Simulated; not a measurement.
# Hg6S4Cl4, LDA: a self-consistent calculation at fixed positions

Program: an electronic-structure code (development build), plane waves with its own PAW datasets. The cell is a slab in vacuum. It was generated, and needn't be a real material.

## Input

Lengths are in Å, energies in eV and positions fractional. Keys for the starting density, mixing and convergence are left out.

```yaml
crystal:
  lattice:
    - [7.792081, 0.0, 0.0]
    - [-2.577527, 7.366556, 0.0]
    - [0.0, 0.0, 13.69112]
  atoms:
    - { symbol: Hg, position: [0.074546, 0.024172, 0.212447] }
    - { symbol: Hg, position: [0.791863, 0.338587, 0.395737] }
    - { symbol: Hg, position: [0.482041, 0.245815, 0.063195] }
    - { symbol: Hg, position: [0.617976, 0.881784, 0.29683] }
    - { symbol: Hg, position: [0.178807, 0.466196, 0.090411] }
    - { symbol: Hg, position: [0.700138, 0.887573, 0.04985] }
    - { symbol: S, position: [0.31711, 0.320999, 0.202997] }
    - { symbol: S, position: [0.500998, 0.046695, 0.417597] }
    - { symbol: S, position: [0.810551, 0.760127, 0.182017] }
    - { symbol: S, position: [0.071561, 0.563219, 0.395583] }
    - { symbol: Cl, position: [0.572571, 0.566187, 0.430101] }
    - { symbol: Cl, position: [0.043404, 0.070947, 0.419436] }
    - { symbol: Cl, position: [0.805442, 0.272504, 0.185598] }
    - { symbol: Cl, position: [0.305976, 0.820638, 0.165609] }
kpoints:
  mp_grid: { grid: [3, 3, 1], shift: [0.0, 0.0, 0.0] }
magnetization:
  spin_polarized: false
scf:
  occupations: { method: fermi_dirac }
  lower_state_search: "off"
hamiltonian:
  pseudopotentials: { kind: paw }
  xc: lda
basis:
  ecutwfc: 420
```

## Result

- Free energy: -88784.1239 eV per cell, -6341.7231 eV per atom (its zero depends on the PAW datasets)
- Energy extrapolated to zero smearing: -88783.8848 eV per cell
- Valence electrons: 172
- k-points at the start of the run: 5
- Spin: not polarised

Electrons near each atom are the smooth valence density's integral over a sphere (radii in Å: Hg 1.40, S 1.32, Cl 1.28). The spheres may overlap, only waves up to 11 Å⁻¹ are summed, and the values aren't ionic charges.

| Atom | Electrons |
|---|---|
| Hg 1 | 18.54 |
| Hg 2 | 18.54 |
| Hg 3 | 18.45 |
| Hg 4 | 18.48 |
| Hg 5 | 18.47 |
| Hg 6 | 18.51 |
| S 7 | 5.20 |
| S 8 | 4.98 |
| S 9 | 5.24 |
| S 10 | 4.97 |
| Cl 11 | 6.01 |
| Cl 12 | 5.99 |
| Cl 13 | 6.07 |
| Cl 14 | 6.08 |

Long-wave Fourier components of the smooth valence density, as its integral over the cell times exp(-iG·r), in electrons:

| h k l | d, Å | Re | Im |
|---|---|---|---|
| 0 0 1 | 13.691 | 24.5 | -109 |
| 0 1 0 | 7.367 | 18.4 | -15.9 |
| 1 0 0 | 7.355 | -8.66 | 19.5 |
| 0 0 2 | 6.846 | 4.77 | -17.8 |
| 0 1 1 | 6.487 | 0.72 | -18.3 |
| 0 1 -1 | 6.487 | 12.7 | 18.6 |
| 1 0 1 | 6.479 | -1.49 | -19.4 |
| 1 0 -1 | 6.479 | -20.0 | -15.5 |
| 1 -1 0 | 6.360 | 2.59 | 21.8 |
| 1 -1 1 | 5.768 | 31.7 | 7.67 |
| 1 -1 -1 | 5.768 | 2.12 | 14.4 |
| 0 1 2 | 5.015 | -23.0 | -16.1 |
| 0 1 -2 | 5.015 | -20.7 | -10.6 |
| 1 0 2 | 5.011 | -45.5 | 6.20 |

This state isn't known to be the ground state.
